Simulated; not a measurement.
# Te6Os3Sc18, PBE: a self-consistent calculation at fixed positions

Program: an electronic-structure code (development build), plane waves with its own PAW datasets. The cell is a slab in vacuum. It was generated, and needn't be a real material.

## Input

Lengths are in Å, energies in eV and positions fractional. Keys for the starting density, mixing and convergence are left out.

```yaml
crystal:
  lattice:
    - [3.915577, 0.0, 0.0]
    - [-0.011299, -7.766468, 0.0]
    - [0.0, 0.0, 35.61098703]
  atoms:
    - { symbol: Te, position: [0.997595, 0.555845, 0.26010009] }
    - { symbol: Te, position: [0.001174, 0.048664, 0.4458738] }
    - { symbol: Te, position: [0.975623, 0.554383, 0.63672505] }
    - { symbol: Te, position: [0.985421, 0.047464, 0.32050088] }
    - { symbol: Te, position: [0.00776, 0.548726, 0.5080418] }
    - { symbol: Te, position: [0.980339, 0.055247, 0.6960481] }
    - { symbol: Os, position: [0.492219, 0.564535, 0.38389177] }
    - { symbol: Os, position: [0.493091, 0.055238, 0.57096911] }
    - { symbol: Os, position: [0.474054, 0.559463, 0.76004953] }
    - { symbol: Sc, position: [0.491458, 0.756952, 0.30960733] }
    - { symbol: Sc, position: [0.520286, 0.247317, 0.49922934] }
    - { symbol: Sc, position: [0.502043, 0.746293, 0.68396794] }
    - { symbol: Sc, position: [0.50677, 0.256349, 0.27000481] }
    - { symbol: Sc, position: [0.513383, 0.746541, 0.45870602] }
    - { symbol: Sc, position: [0.480584, 0.255509, 0.6435054] }
    - { symbol: Sc, position: [0.509526, 0.161549, 0.38322953] }
    - { symbol: Sc, position: [0.499527, 0.668402, 0.56921642] }
    - { symbol: Sc, position: [0.496229, 0.169035, 0.76072448] }
    - { symbol: Sc, position: [0.992093, 0.942166, 0.23869038] }
    - { symbol: Sc, position: [0.001384, 0.440054, 0.42763926] }
    - { symbol: Sc, position: [0.982094, 0.937124, 0.6161427] }
    - { symbol: Sc, position: [0.998427, 0.435407, 0.3395265] }
    - { symbol: Sc, position: [0.005995, 0.947211, 0.52534919] }
    - { symbol: Sc, position: [0.993809, 0.42981, 0.71553185] }
    - { symbol: Sc, position: [0.010238, 0.798107, 0.38021674] }
    - { symbol: Sc, position: [0.993985, 0.298805, 0.57309648] }
    - { symbol: Sc, position: [0.995661, 0.793247, 0.76130962] }
kpoints:
  mp_grid: { grid: [5, 3, 1], shift: [0.0, 0.0, 0.0] }
magnetization:
  spin_polarized: false
scf:
  occupations: { method: fermi_dirac, width: 0.1288 }
  lower_state_search: "off"
hamiltonian:
  pseudopotentials: { kind: paw }
  xc: pbe
efield:
  axis: 3
  dipole_correction: true
  amplitude: -0.238
basis:
  ecutwfc: 420
```

## Result

- Free energy: -114491.9177 eV per cell, -4240.4414 eV per atom (its zero depends on the PAW datasets)
- Energy extrapolated to zero smearing: -114491.0996 eV per cell
- Valence electrons: 342
- k-points at the start of the run: 8
- Spin: not polarised

Electrons near each atom are the smooth valence density's integral over a sphere (radii in Å: Te 1.40, Os 1.40, Sc 1.40). The spheres may overlap, only waves up to 11 Å⁻¹ are summed, and the values aren't ionic charges.

| Atom | Electrons |
|---|---|
| Te 1 | 14.20 |
| Te 2 | 14.24 |
| Te 3 | 14.26 |
| Te 4 | 14.26 |
| Te 5 | 14.26 |
| Te 6 | 14.22 |
| Os 7 | 14.90 |
| Os 8 | 14.90 |
| Os 9 | 14.72 |
| Sc 10 | 9.49 |
| Sc 11 | 9.49 |
| Sc 12 | 9.47 |
| Sc 13 | 9.39 |
| Sc 14 | 9.47 |
| Sc 15 | 9.48 |
| Sc 16 | 9.45 |
| Sc 17 | 9.45 |
| Sc 18 | 9.33 |
| Sc 19 | 9.33 |
| Sc 20 | 9.66 |
| Sc 21 | 9.65 |
| Sc 22 | 9.64 |
| Sc 23 | 9.68 |
| Sc 24 | 9.64 |
| Sc 25 | 9.70 |
| Sc 26 | 9.65 |
| Sc 27 | 9.54 |

Long-wave Fourier components of the smooth valence density, as its integral over the cell times exp(-iG·r), in electrons:

| h k l | d, Å | Re | Im |
|---|---|---|---|
| 0 0 1 | 35.611 | -188 | 10.4 |
| 0 0 2 | 17.805 | -37.2 | 5.30 |
| 0 0 3 | 11.870 | 50.9 | -9.64 |
| 0 0 4 | 8.903 | 30.5 | -12.2 |
| 0 1 0 | 7.766 | -5.63 | 6.70 |
| 0 1 1 | 7.588 | -0.03 | 0.05 |
| 0 1 -1 | 7.588 | -3.56 | 1.75 |
| 0 0 5 | 7.122 | -9.82 | 16.6 |
| 0 1 2 | 7.119 | 3.27 | -18.1 |
| 0 1 -2 | 7.119 | 16.2 | 3.63 |
| 0 1 3 | 6.499 | 3.84 | 15.5 |
| 0 1 -3 | 6.499 | -10.6 | -15.4 |
| 0 0 6 | 5.935 | -36.3 | 1.24 |
| 0 1 4 | 5.853 | -4.88 | -2.28 |

This state isn't known to be the ground state.
